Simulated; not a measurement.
# O4I2Bi2Ba2, PBEsol: a self-consistent calculation at fixed positions

Program: an electronic-structure code (development build), plane waves with its own PAW datasets. The cell matches entry 1533337 of the Crystallography Open Database, at 0.969 times its volume per atom.

## Input

Lengths are in Å, energies in eV and positions fractional. Keys for the starting density, mixing and convergence are left out.

```yaml
crystal:
  lattice:
    - [2.99305595, 6.93807904, 0.0]
    - [2.99305595, -6.93807904, 0.0]
    - [0.0, 0.0, -5.76048974]
  atoms:
    - { symbol: O, position: [0.251, 0.251, 0.0] }
    - { symbol: O, position: [0.749, 0.749, 0.5] }
    - { symbol: O, position: [0.749, 0.749, 0.0] }
    - { symbol: O, position: [0.251, 0.251, 0.5] }
    - { symbol: I, position: [0.748, 0.252, 0.75] }
    - { symbol: I, position: [0.252, 0.748, 0.25] }
    - { symbol: Bi, position: [0.0689, 0.9311, 0.75] }
    - { symbol: Bi, position: [0.9311, 0.0689, 0.25] }
    - { symbol: Ba, position: [0.3971, 0.6029, 0.75] }
    - { symbol: Ba, position: [0.6029, 0.3971, 0.25] }
kpoints:
  mp_grid: { grid: [4, 4, 3], shift: [0.5, 0.5, 0.5] }
magnetization:
  spin_polarized: false
scf:
  occupations: { method: fermi_dirac }
  lower_state_search: "off"
hamiltonian:
  pseudopotentials: { kind: paw }
  xc: pbesol
basis:
  ecutwfc: 420
```

## Result

- Free energy: -53325.1962 eV per cell, -5332.5196 eV per atom (its zero depends on the PAW datasets)
- Energy extrapolated to zero smearing: -53325.1962 eV per cell
- Valence electrons: 108
- k-points at the start of the run: 12
- Spin: not polarised

Electrons near each atom are the smooth valence density's integral over a sphere (radii in Å: O 0.95, I 1.40, Bi 1.40, Ba 1.40). The spheres may overlap, only waves up to 11 Å⁻¹ are summed, and the values aren't ionic charges.

| Atom | Electrons |
|---|---|
| O 1 | 5.61 |
| O 2 | 5.61 |
| O 3 | 5.61 |
| O 4 | 5.61 |
| I 5 | 15.14 |
| I 6 | 15.14 |
| Bi 7 | 12.69 |
| Bi 8 | 12.69 |
| Ba 9 | 7.46 |
| Ba 10 | 7.46 |

Long-wave Fourier components of the smooth valence density, as the integral over the cell of the density times exp(-iG·r), in electrons:

| h k l | d, Å | Re | Im |
|---|---|---|---|
| 1 -1 0 | 6.938 | 13.6 | 0.00 |
| 0 1 0 | 5.497 | 9.89 | 0.00 |
| 1 0 0 | 5.497 | 9.89 | 0.00 |
| 1 -1 1 | 4.432 | 5.63 | 0.00 |
| 1 -1 -1 | 4.432 | -5.63 | 0.00 |
| 0 1 1 | 3.977 | 10.2 | 0.00 |
| 0 1 -1 | 3.977 | -10.2 | 0.00 |
| 1 0 1 | 3.977 | -10.2 | 0.00 |
| 1 0 -1 | 3.977 | 10.2 | 0.00 |
| 1 -2 0 | 3.660 | 9.09 | 0.00 |
| 2 -1 0 | 3.660 | 9.09 | 0.00 |
| 2 -2 0 | 3.469 | 31.8 | 0.00 |
| 1 -2 1 | 3.089 | 43.2 | 0.00 |
| 1 -2 -1 | 3.089 | -43.2 | 0.00 |

This state isn't known to be the ground state.
